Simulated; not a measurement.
# Cs2Cu2Np2S6, PBE: a self-consistent calculation at fixed positions

Program: an electronic-structure code (development build), plane waves with its own PAW datasets. The cell matches entry 4303824 of the Crystallography Open Database, at 1.006 times its volume per atom.

## Input

Lengths are in Å, energies in eV and positions fractional. Keys for the starting density, mixing and convergence are left out.

```yaml
crystal:
  lattice:
    - [3.971702, 0.0, 0.0]
    - [1.985851, -7.594964, 0.0]
    - [0.0, 0.0, -10.221794]
  atoms:
    - { symbol: Cs, position: [0.74072, 0.51856, 0.75] }
    - { symbol: Cs, position: [0.25928, 0.48144, 0.25] }
    - { symbol: Cu, position: [0.46559, 0.06882, 0.75] }
    - { symbol: Cu, position: [0.53441, 0.93118, 0.25] }
    - { symbol: Np, position: [0.0, 0.0, 0.0] }
    - { symbol: Np, position: [0.0, 0.0, 0.5] }
    - { symbol: S, position: [0.0545, 0.891, 0.75] }
    - { symbol: S, position: [0.9455, 0.109, 0.25] }
    - { symbol: S, position: [0.3845, 0.231, 0.9432] }
    - { symbol: S, position: [0.6155, 0.769, 0.4432] }
    - { symbol: S, position: [0.6155, 0.769, 0.0568] }
    - { symbol: S, position: [0.3845, 0.231, 0.5568] }
kpoints:
  mp_grid: { grid: [5, 3, 2], shift: [0.0, 0.0, 0.5] }
magnetization:
  spin_polarized: false
scf:
  occupations: { method: fermi_dirac }
  lower_state_search: "off"
hamiltonian:
  pseudopotentials: { kind: paw }
  xc: pbe
basis:
  ecutwfc: 420
```

## Result

- Free energy: -59146.2828 eV per cell, -4928.8569 eV per atom (its zero depends on the PAW datasets)
- Energy extrapolated to zero smearing: -59145.7864 eV per cell
- Valence electrons: 122
- k-points at the start of the run: 8
- Spin: not polarised

Electrons near each atom are the smooth valence density's integral over a sphere (radii in Å: Cs 1.40, Cu 1.40, Np 1.40, S 1.32). The spheres may overlap, only waves up to 11 Å⁻¹ are summed, and the values aren't ionic charges.

| Atom | Electrons |
|---|---|
| Cs 1 | 6.70 |
| Cs 2 | 6.70 |
| Cu 3 | 18.67 |
| Cu 4 | 18.67 |
| Np 5 | 12.10 |
| Np 6 | 12.10 |
| S 7 | 5.46 |
| S 8 | 5.46 |
| S 9 | 5.40 |
| S 10 | 5.40 |
| S 11 | 5.40 |
| S 12 | 5.40 |

Long-wave Fourier components of the smooth valence density, as the integral over the cell of the density times exp(-iG·r), in electrons:

| h k l | d, Å | Re | Im |
|---|---|---|---|
| 0 1 0 | 7.595 | 54.8 | 0.00 |
| 0 1 1 | 6.096 | 13.9 | 0.00 |
| 0 1 -1 | 6.096 | -13.9 | 0.00 |
| 0 0 2 | 5.111 | -19.6 | 0.00 |
| 0 1 2 | 4.240 | -5.69 | 0.00 |
| 0 1 -2 | 4.240 | -5.69 | 0.00 |
| 1 0 0 | 3.842 | -18.5 | 0.00 |
| 1 1 0 | 3.842 | -18.5 | 0.00 |
| 0 2 0 | 3.797 | 33.5 | 0.00 |
| 1 0 1 | 3.597 | 4.03 | 0.00 |
| 1 0 -1 | 3.597 | -4.03 | 0.00 |
| 1 1 1 | 3.597 | -4.03 | 0.00 |
| 1 1 -1 | 3.597 | 4.03 | 0.00 |
| 0 2 1 | 3.560 | 20.0 | 0.00 |

This state isn't known to be the ground state.
